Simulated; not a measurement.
# Sn4Cu4La2, PBE: a self-consistent calculation at fixed positions

Program: an electronic-structure code (development build), plane waves with its own PAW datasets. The cell is strained, with displaced atoms. It was generated, and needn't be a real material.

## Input

Lengths are in Å, energies in eV and positions fractional. Keys for the starting density, mixing and convergence are left out.

```yaml
crystal:
  lattice:
    - [4.566799, 0.014617, 0.176279]
    - [0.014617, 4.588748, 0.040916]
    - [0.414989, 0.096322, 10.238177]
  atoms:
    - { symbol: Sn, position: [0.022073, 0.484373, 0.880911] }
    - { symbol: Sn, position: [0.513581, 0.962699, 0.111001] }
    - { symbol: Cu, position: [0.999753, 0.542837, 0.625009] }
    - { symbol: Cu, position: [0.493561, 0.01292, 0.347997] }
    - { symbol: La, position: [0.034118, 0.531579, 0.219484] }
    - { symbol: La, position: [0.500288, 0.071891, 0.742824] }
    - { symbol: Sn, position: [0.970733, 0.963333, 0.511176] }
    - { symbol: Sn, position: [0.483452, 0.501119, 0.499176] }
    - { symbol: Cu, position: [0.046563, 0.968119, 0.010838] }
    - { symbol: Cu, position: [0.50185, 0.449169, 0.002666] }
kpoints:
  mp_grid: { grid: [4, 4, 2], shift: [0.0, 0.0, 0.0] }
magnetization:
  spin_polarized: false
scf:
  occupations: { method: fermi_dirac }
  lower_state_search: "off"
hamiltonian:
  pseudopotentials: { kind: paw }
  xc: pbe
basis:
  ecutwfc: 420
```

## Result

- Free energy: -63100.4476 eV per cell, -6310.0448 eV per atom (its zero depends on the PAW datasets)
- Energy extrapolated to zero smearing: -63100.3831 eV per cell
- Valence electrons: 154
- k-points at the start of the run: 20
- Spin: not polarised

Electrons near each atom are the smooth valence density's integral over a sphere (radii in Å: Sn 1.40, Cu 1.40, La 1.40). The spheres may overlap, only waves up to 11 Å⁻¹ are summed, and the values aren't ionic charges.

| Atom | Electrons |
|---|---|
| Sn 1 | 12.47 |
| Sn 2 | 12.60 |
| Cu 3 | 18.85 |
| Cu 4 | 18.53 |
| La 5 | 8.18 |
| La 6 | 8.21 |
| Sn 7 | 12.42 |
| Sn 8 | 12.37 |
| Cu 9 | 18.70 |
| Cu 10 | 18.68 |

Long-wave Fourier components of the smooth valence density, as its integral over the cell times exp(-iG·r), in electrons:

| h k l | d, Å | Re | Im |
|---|---|---|---|
| 0 0 1 | 10.213 | 8.07 | -2.06 |
| 0 0 2 | 5.107 | 39.4 | -8.69 |
| 0 1 0 | 4.588 | -0.02 | 3.53 |
| 1 0 0 | 4.556 | -1.04 | -6.46 |
| 1 0 1 | 4.288 | -2.47 | 20.7 |
| 0 1 1 | 4.214 | 3.26 | -31.7 |
| 0 1 -1 | 4.157 | -0.74 | 21.4 |
| 1 0 -1 | 4.044 | -0.90 | -31.9 |
| 1 0 2 | 3.541 | 5.67 | -18.5 |
| 0 1 2 | 3.444 | 4.84 | 12.4 |
| 0 0 3 | 3.404 | 26.0 | 3.01 |
| 0 1 -2 | 3.383 | -13.1 | -7.90 |
| 1 0 -2 | 3.274 | 1.77 | 13.8 |
| 1 1 0 | 3.241 | -8.91 | 15.0 |

This state isn't known to be the ground state.
